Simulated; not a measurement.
# Lu2Te2O2, a composed functional: a self-consistent calculation at fixed positions

Program: an electronic-structure code (development build), plane waves with its own PAW datasets. The cell is a known structure type with other elements put in, at an estimated volume, with no exact symmetry. It was generated, and needn't be a real material.

## Input

Lengths are in Å, energies in eV and positions fractional. Keys for the starting density, mixing and convergence are left out.

```yaml
crystal:
  lattice:
    - [3.86110704, 0.04219126, -0.07369353]
    - [0.04219126, 3.98150026, 0.04697157]
    - [-0.13475508, 0.08589329, 7.32253993]
  atoms:
    - { symbol: Lu, position: [0.214534, 0.249959, 0.178416] }
    - { symbol: Lu, position: [0.728364, 0.75316, 0.820128] }
    - { symbol: Te, position: [0.264862, 0.259209, 0.648672] }
    - { symbol: Te, position: [0.7553, 0.739194, 0.373445] }
    - { symbol: O, position: [0.768309, 0.239875, 0.015296] }
    - { symbol: O, position: [0.248878, 0.800168, 0.015099] }
kpoints:
  mp_grid: { grid: [5, 5, 3], shift: [0.0, 0.5, 0.0] }
magnetization:
  spin_polarized: false
scf:
  occupations: { method: gaussian, width: 0.0939 }
  lower_state_search: "off"
hamiltonian:
  pseudopotentials: { kind: paw }
  xc: { exchange: r2scan, correlation: pbe }
basis:
  ecutwfc: 500
```

## Result

- Free energy: -44616.4493 eV per cell, -7436.0749 eV per atom (its zero depends on the PAW datasets)
- Energy extrapolated to zero smearing: -44616.4397 eV per cell
- Valence electrons: 94
- k-points at the start of the run: 38
- Spin: not polarised

Electrons near each atom are the smooth valence density's integral over a sphere (radii in Å: Lu 1.40, Te 1.40, O 0.95). The spheres may overlap, only waves up to 11 Å⁻¹ are summed, and the values aren't ionic charges.

| Atom | Electrons |
|---|---|
| Lu 1 | 23.02 |
| Lu 2 | 22.80 |
| Te 3 | 14.20 |
| Te 4 | 14.16 |
| O 5 | 5.72 |
| O 6 | 5.69 |

Long-wave Fourier components of the smooth valence density, as its integral over the cell times exp(-iG·r), in electrons:

| h k l | d, Å | Re | Im |
|---|---|---|---|
| 0 0 1 | 7.317 | 12.8 | 0.27 |
| 0 1 0 | 3.980 | 0.88 | -0.28 |
| 1 0 0 | 3.858 | 1.60 | 0.31 |
| 0 0 2 | 3.659 | -17.4 | -1.73 |
| 0 1 1 | 3.532 | -14.7 | -1.34 |
| 1 0 -1 | 3.468 | 18.6 | 5.88 |
| 0 1 -1 | 3.461 | 20.3 | -1.70 |
| 1 0 1 | 3.361 | -15.1 | -8.17 |
| 1 1 0 | 2.801 | -41.4 | -6.11 |
| 1 -1 0 | 2.740 | 40.7 | 4.36 |
| 0 1 2 | 2.726 | -40.4 | 1.78 |
| 1 0 -2 | 2.707 | 41.2 | 5.48 |
| 0 1 -2 | 2.662 | 42.8 | 2.10 |
| 1 1 -1 | 2.626 | 8.12 | -2.57 |

This state isn't known to be the ground state.
